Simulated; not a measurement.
# Cu2Ga2Se4, a composed functional: a self-consistent calculation at fixed positions

Program: an electronic-structure code (development build), plane waves with its own PAW datasets. The cell matches entry 1563485 of the Crystallography Open Database, at 0.994 times its volume per atom.

## Input

Lengths are in Å, energies in eV and positions fractional. Keys for the starting density, mixing and convergence are left out.

```yaml
crystal:
  lattice:
    - [-2.80414858, 2.80414858, 5.50240115]
    - [2.80414858, -2.80414858, 5.50240115]
    - [2.80414858, 2.80414858, -5.50240115]
  atoms:
    - { symbol: Cu, position: [0.0, 0.0, 0.0] }
    - { symbol: Cu, position: [0.75, 0.25, 0.5] }
    - { symbol: Ga, position: [0.5, 0.5, 0.0] }
    - { symbol: Ga, position: [0.25, 0.75, 0.5] }
    - { symbol: Se, position: [0.375, 0.37562, 0.50062] }
    - { symbol: Se, position: [0.62438, 0.125, 0.99938] }
    - { symbol: Se, position: [0.875, 0.87438, 0.49938] }
    - { symbol: Se, position: [0.12562, 0.625, 0.00062] }
kpoints:
  mp_grid: { grid: [4, 4, 5], shift: [0.0, 0.0, 0.0] }
magnetization:
  spin_polarized: false
scf:
  occupations: { method: methfessel_paxton, width: 0.021 }
  lower_state_search: "off"
hamiltonian:
  pseudopotentials: { kind: paw }
  xc: { exchange: r2scan, correlation: pbesol }
basis:
  ecutwfc: 500
```

## Result

- Free energy: -42803.9251 eV per cell, -5350.4906 eV per atom (its zero depends on the PAW datasets)
- Energy extrapolated to zero smearing: -42803.9251 eV per cell
- Valence electrons: 128
- k-points at the start of the run: 27
- Spin: not polarised

Electrons near each atom are the smooth valence density's integral over a sphere (radii in Å: Cu 1.40, Ga 1.40, Se 1.40). The spheres may overlap, only waves up to 11 Å⁻¹ are summed, and the values aren't ionic charges.

| Atom | Electrons |
|---|---|
| Cu 1 | 18.56 |
| Cu 2 | 18.56 |
| Ga 3 | 12.08 |
| Ga 4 | 12.08 |
| Se 5 | 15.18 |
| Se 6 | 15.18 |
| Se 7 | 15.18 |
| Se 8 | 15.18 |

Long-wave Fourier components of the smooth valence density, as its integral over the cell times exp(-iG·r), in electrons:

| h k l | d, Å | Re | Im |
|---|---|---|---|
| 0 1 0 | 4.997 | 5.99 | -5.99 |
| 0 1 -1 | 4.997 | 5.99 | 5.99 |
| 1 0 0 | 4.997 | 5.99 | 5.99 |
| 1 0 -1 | 4.997 | 5.99 | -5.99 |
| 0 2 -1 | 3.217 | 48.8 | -45.6 |
| 1 1 0 | 3.217 | 48.8 | 45.6 |
| 1 1 -2 | 3.217 | 48.8 | 45.6 |
| 2 0 -1 | 3.217 | 48.8 | -45.6 |
| 1 2 -2 | 3.070 | 5.75 | -5.75 |
| 1 2 -1 | 3.070 | 5.75 | 5.75 |
| 2 1 -2 | 3.070 | 5.75 | 5.75 |
| 2 1 -1 | 3.070 | 5.75 | -5.75 |
| 1 -1 1 | 2.804 | 4.08 | 0.00 |
| 1 -1 -1 | 2.804 | 4.08 | 0.00 |

This state isn't known to be the ground state.
